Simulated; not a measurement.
# NaEuCl3, PBE: a self-consistent calculation at fixed positions

Program: an electronic-structure code (development build), plane waves with its own PAW datasets. The cell is a known structure type with other elements put in, at an estimated volume. It was generated, and needn't be a real material.

## Input

Lengths are in Å, energies in eV and positions fractional. Keys for the starting density, mixing and convergence are left out.

```yaml
crystal:
  lattice:
    - [5.245122, 0.0, 0.0]
    - [0.0, 5.245122, 0.0]
    - [0.0, 0.0, 5.274219]
  atoms:
    - { symbol: Na, position: [0.0, 0.0, 0.0] }
    - { symbol: Eu, position: [0.5, 0.5, 0.512] }
    - { symbol: Cl, position: [0.5, 0.5, 0.974] }
    - { symbol: Cl, position: [0.0, 0.5, 0.5] }
    - { symbol: Cl, position: [0.5, 0.0, 0.5] }
kpoints:
  mp_grid: { grid: [4, 4, 4], shift: [0.0, 0.0, 0.0] }
magnetization:
  spin_polarized: false
scf:
  occupations: { method: tetrahedron }
  lower_state_search: "off"
hamiltonian:
  pseudopotentials: { kind: paw }
  xc: pbe
basis:
  ecutwfc: 420
```

## Result

- Free energy: -13492.9945 eV per cell, -2698.5989 eV per atom (its zero depends on the PAW datasets)
- Valence electrons: 47
- k-points at the start of the run: 18
- Spin: not polarised

Electrons near each atom are the smooth valence density's integral over a sphere (radii in Å: Na 1.40, Eu 1.40, Cl 1.28). The spheres may overlap, only waves up to 11 Å⁻¹ are summed, and the values aren't ionic charges.

| Atom | Electrons |
|---|---|
| Na 1 | 8.06 |
| Eu 2 | 15.01 |
| Cl 3 | 6.32 |
| Cl 4 | 6.30 |
| Cl 5 | 6.30 |

Long-wave Fourier components of the smooth valence density, as its integral over the cell times exp(-iG·r), in electrons:

| h k l | d, Å | Re | Im |
|---|---|---|---|
| 0 0 1 | 5.274 | -11.6 | 1.97 |
| 0 1 0 | 5.245 | -11.5 | 0.00 |
| 1 0 0 | 5.245 | -11.5 | 0.00 |
| 0 1 1 | 3.719 | 14.0 | -1.62 |
| 0 1 -1 | 3.719 | 14.0 | 1.62 |
| 1 0 1 | 3.719 | 14.0 | -1.62 |
| 1 0 -1 | 3.719 | 14.0 | 1.62 |
| 1 1 0 | 3.709 | 13.9 | 0.00 |
| 1 -1 0 | 3.709 | 13.9 | 0.00 |
| 1 1 1 | 3.034 | 7.57 | 1.34 |
| 1 1 -1 | 3.034 | 7.57 | -1.34 |
| 1 -1 1 | 3.034 | 7.57 | 1.34 |
| 1 -1 -1 | 3.034 | 7.57 | -1.34 |
| 0 0 2 | 2.637 | 23.3 | -0.33 |

A later search on this cell and these settings reached a state 47 meV per atom lower, so the state above isn't the ground state.
